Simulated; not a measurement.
# Mg2Sb2Sr, a composed functional: a self-consistent calculation at fixed positions

Program: an electronic-structure code (development build), plane waves with its own PAW datasets. The cell is a known structure type with other elements put in, then strained and with its atoms displaced. It was generated, and needn't be a real material.

## Input

Lengths are in Å, energies in eV and positions fractional. Keys for the starting density, mixing and convergence are left out.

```yaml
crystal:
  lattice:
    - [2.340905, 4.098083, -0.057539]
    - [-2.34045, 4.09782, -0.030186]
    - [-0.046448, -0.086006, 8.021105]
  atoms:
    - { symbol: Mg, position: [0.329145, 0.333099, 0.62852] }
    - { symbol: Mg, position: [0.657532, 0.667161, 0.373943] }
    - { symbol: Sb, position: [0.343123, 0.330511, 0.271076] }
    - { symbol: Sb, position: [0.663248, 0.67061, 0.736924] }
    - { symbol: Sr, position: [0.997834, 0.021934, 0.006682] }
kpoints:
  mp_grid: { grid: [3, 3, 1], shift: [0, 0, 0] }
magnetization:
  spin_polarized: false
scf:
  occupations: { method: fermi_dirac, width: 0.0424 }
hamiltonian:
  pseudopotentials: { kind: paw }
  xc: { preset: r2scan0, exx: 0.315 }
basis:
  ecutwfc: 500
```

## Result

The hybrid ran on the mesh above. Its free energy and density were then corrected to a 5×5×3 mesh, by adding the change that an r2SCAN run showed between the two meshes.

- Free energy: -20410.2929 eV per cell, -4082.0586 eV per atom (its zero depends on the PAW datasets)
- Valence electrons: 60
- k-points at the start of the run: 5
- Spin: not polarised

Electrons near each atom are the smooth valence density's integral over a sphere (radii in Å: Mg 1.40, Sb 1.40, Sr 1.40). The spheres may overlap, only waves up to 11 Å⁻¹ are summed, and the values aren't ionic charges.

| Atom | Electrons |
|---|---|
| Mg 1 | 8.86 |
| Mg 2 | 8.87 |
| Sb 3 | 13.30 |
| Sb 4 | 13.28 |
| Sr 5 | 7.94 |

Long-wave Fourier components of the smooth valence density, as its integral over the cell times exp(-iG·r), in electrons:

| h k l | d, Å | Re | Im |
|---|---|---|---|
| 0 0 1 | 8.019 | -7.33 | -0.17 |
| 1 1 0 | 4.097 | -12.4 | -0.82 |
| 0 1 0 | 4.065 | -12.5 | -0.81 |
| 1 0 0 | 4.064 | -13.9 | -0.01 |
| 0 0 2 | 4.010 | -16.0 | 0.58 |
| 1 1 -1 | 3.681 | 3.25 | 0.22 |
| 1 0 -1 | 3.656 | 20.3 | 0.20 |
| 0 1 -1 | 3.626 | 20.4 | -0.15 |
| 0 1 1 | 3.625 | 3.26 | -0.64 |
| 1 1 1 | 3.617 | 20.2 | -1.99 |
| 1 0 1 | 3.595 | 4.22 | 1.08 |
| 1 1 -2 | 2.897 | 3.86 | -0.56 |
| 1 0 -2 | 2.885 | 22.4 | 1.32 |
| 0 1 -2 | 2.855 | 21.3 | 0.19 |

This state isn't known to be the ground state.
